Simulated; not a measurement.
# SrSbZr2F11, a composed functional: a self-consistent calculation at fixed positions

Program: an electronic-structure code (development build), plane waves with its own PAW datasets. The cell is a known structure type with other elements put in, at an estimated volume, with no exact symmetry. It was generated, and needn't be a real material.

## Input

Lengths are in Å, energies in eV and positions fractional. Keys for the starting density, mixing and convergence are left out.

```yaml
crystal:
  lattice:
    - [4.63943127, 3.53554844, -0.0120632]
    - [4.67066113, -3.57763875, -0.0441686]
    - [3.54273519, -0.04884872, -7.07745271]
  atoms:
    - { symbol: Sr, position: [0.994879, 0.004396, 0.988854] }
    - { symbol: Sb, position: [0.001291, 0.998019, 0.507464] }
    - { symbol: Zr, position: [0.494981, 0.495816, 0.764065] }
    - { symbol: Zr, position: [0.498849, 0.49632, 0.238868] }
    - { symbol: F, position: [0.506588, 0.485833, 0.499225] }
    - { symbol: F, position: [0.321669, 0.68419, 0.003312] }
    - { symbol: F, position: [0.661947, 0.341786, 0.993258] }
    - { symbol: F, position: [0.267817, 0.254863, 0.355602] }
    - { symbol: F, position: [0.756453, 0.739085, 0.64717] }
    - { symbol: F, position: [0.254642, 0.258091, 0.893865] }
    - { symbol: F, position: [0.735962, 0.735624, 0.11193] }
    - { symbol: F, position: [0.226324, 0.816125, 0.696707] }
    - { symbol: F, position: [0.206781, 0.768849, 0.291037] }
    - { symbol: F, position: [0.76959, 0.186584, 0.31035] }
    - { symbol: F, position: [0.80501, 0.20835, 0.69459] }
kpoints:
  mp_grid: { grid: [4, 4, 3], shift: [0.5, 0.0, 0.0] }
magnetization:
  spin_polarized: false
scf:
  occupations: { method: fermi_dirac }
  lower_state_search: "off"
hamiltonian:
  pseudopotentials: { kind: paw }
  xc: { exchange: slater, correlation: lyp }
basis:
  ecutwfc: 420
```

## Result

- Free energy: -26393.4032 eV per cell, -1759.5602 eV per atom (its zero depends on the PAW datasets)
- Energy extrapolated to zero smearing: -26393.2462 eV per cell
- Valence electrons: 126
- k-points at the start of the run: 24
- Spin: not polarised

Electrons near each atom are the smooth valence density's integral over a sphere (radii in Å: Sr 1.40, Sb 1.40, Zr 1.40, F 0.96). The spheres may overlap, only waves up to 11 Å⁻¹ are summed, and the values aren't ionic charges.

| Atom | Electrons |
|---|---|
| Sr 1 | 8.23 |
| Sb 2 | 13.12 |
| Zr 3 | 10.31 |
| Zr 4 | 10.51 |
| F 5 | 6.72 |
| F 6 | 6.70 |
| F 7 | 6.71 |
| F 8 | 6.73 |
| F 9 | 6.70 |
| F 10 | 6.74 |
| F 11 | 6.74 |
| F 12 | 6.70 |
| F 13 | 6.69 |
| F 14 | 6.69 |
| F 15 | 6.70 |

Long-wave Fourier components of the smooth valence density, as its integral over the cell times exp(-iG·r), in electrons:

| h k l | d, Å | Re | Im |
|---|---|---|---|
| 0 0 1 | 7.056 | -3.00 | 1.07 |
| 0 1 0 | 5.411 | -5.21 | -0.42 |
| 1 0 0 | 5.391 | -6.88 | -0.41 |
| 0 1 1 | 5.103 | -9.34 | 3.31 |
| 1 0 1 | 5.038 | -9.87 | 1.38 |
| 1 1 1 | 4.602 | -2.86 | -0.65 |
| 1 1 0 | 4.150 | 50.7 | 1.24 |
| 1 0 -1 | 3.790 | -5.43 | -3.39 |
| 0 1 -1 | 3.778 | -7.26 | -0.34 |
| 1 1 2 | 3.615 | -3.41 | -1.21 |
| 1 -1 0 | 3.556 | 31.8 | -1.67 |
| 0 0 2 | 3.528 | 0.21 | -0.01 |
| 0 1 2 | 3.474 | 35.8 | -2.03 |
| 1 0 2 | 3.439 | 33.4 | -0.99 |

This state isn't known to be the ground state.
